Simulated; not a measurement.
# Nb8Ir8, LDA: a self-consistent calculation at fixed positions

Program: an electronic-structure code (development build), plane waves with its own PAW datasets. The cell is a slab in vacuum. It was generated, and needn't be a real material.

## Input

Lengths are in Å, energies in eV and positions fractional. Keys for the starting density, mixing and convergence are left out.

```yaml
crystal:
  lattice:
    - [4.644301, 0.0, 0.0]
    - [-0.173029, 2.937776, 0.0]
    - [0.0, 0.0, 35.6247941]
  atoms:
    - { symbol: Nb, position: [0.230734, 0.14429, 0.36144637] }
    - { symbol: Nb, position: [0.274697, 0.116794, 0.48828633] }
    - { symbol: Nb, position: [0.311557, 0.262371, 0.62822806] }
    - { symbol: Nb, position: [0.261148, 0.239114, 0.76140213] }
    - { symbol: Nb, position: [0.664783, 0.045079, 0.30587702] }
    - { symbol: Nb, position: [0.725809, 0.185761, 0.44569549] }
    - { symbol: Nb, position: [0.752444, 0.240666, 0.58178193] }
    - { symbol: Nb, position: [0.766299, 0.27366, 0.70778757] }
    - { symbol: Ir, position: [0.213974, 0.486829, 0.28757282] }
    - { symbol: Ir, position: [0.264003, 0.696441, 0.41984966] }
    - { symbol: Ir, position: [0.311134, 0.624216, 0.55962331] }
    - { symbol: Ir, position: [0.345649, 0.756228, 0.70483469] }
    - { symbol: Ir, position: [0.806884, 0.510032, 0.23859787] }
    - { symbol: Ir, position: [0.736128, 0.566134, 0.3788223] }
    - { symbol: Ir, position: [0.768618, 0.62182, 0.51319528] }
    - { symbol: Ir, position: [0.745925, 0.760852, 0.6530103] }
kpoints:
  mp_grid: { grid: [4, 6, 1], shift: [0.0, 0.0, 0.0] }
magnetization:
  spin_polarized: false
scf:
  occupations: { method: fermi_dirac }
  lower_state_search: "off"
hamiltonian:
  pseudopotentials: { kind: paw }
  xc: lda
efield:
  axis: 3
  dipole_correction: true
basis:
  ecutwfc: 420
```

## Result

- Free energy: -128843.2724 eV per cell, -8052.7045 eV per atom (its zero depends on the PAW datasets)
- Energy extrapolated to zero smearing: -128842.9362 eV per cell
- Valence electrons: 240
- k-points at the start of the run: 14
- Spin: not polarised

Electrons near each atom are the smooth valence density's integral over a sphere (radii in Å: Nb 1.40, Ir 1.40). The spheres may overlap, only waves up to 11 Å⁻¹ are summed, and the values aren't ionic charges.

| Atom | Electrons |
|---|---|
| Nb 1 | 11.61 |
| Nb 2 | 11.49 |
| Nb 3 | 11.51 |
| Nb 4 | 11.42 |
| Nb 5 | 11.37 |
| Nb 6 | 11.58 |
| Nb 7 | 11.57 |
| Nb 8 | 11.96 |
| Ir 9 | 15.94 |
| Ir 10 | 16.28 |
| Ir 11 | 16.10 |
| Ir 12 | 16.45 |
| Ir 13 | 15.64 |
| Ir 14 | 16.13 |
| Ir 15 | 16.06 |
| Ir 16 | 16.39 |

Long-wave Fourier components of the smooth valence density, as its integral over the cell times exp(-iG·r), in electrons:

| h k l | d, Å | Re | Im |
|---|---|---|---|
| 0 0 1 | 35.625 | -137 | -1.72 |
| 0 0 2 | 17.812 | -19.7 | -0.39 |
| 0 0 3 | 11.875 | 40.1 | -1.71 |
| 0 0 4 | 8.906 | 17.2 | 8.06 |
| 0 0 5 | 7.125 | -17.0 | -3.66 |
| 0 0 6 | 5.938 | -17.5 | -12.4 |
| 0 0 7 | 5.089 | 13.7 | 19.4 |
| 1 0 0 | 4.636 | -16.1 | 2.23 |
| 1 0 1 | 4.598 | 23.3 | -15.3 |
| 1 0 -1 | 4.598 | 2.49 | 11.6 |
| 1 0 2 | 4.487 | 8.20 | 7.07 |
| 1 0 -2 | 4.487 | -13.3 | -4.55 |
| 0 0 8 | 4.453 | 7.40 | -9.83 |
| 1 0 3 | 4.319 | -24.6 | 6.31 |

This state isn't known to be the ground state.
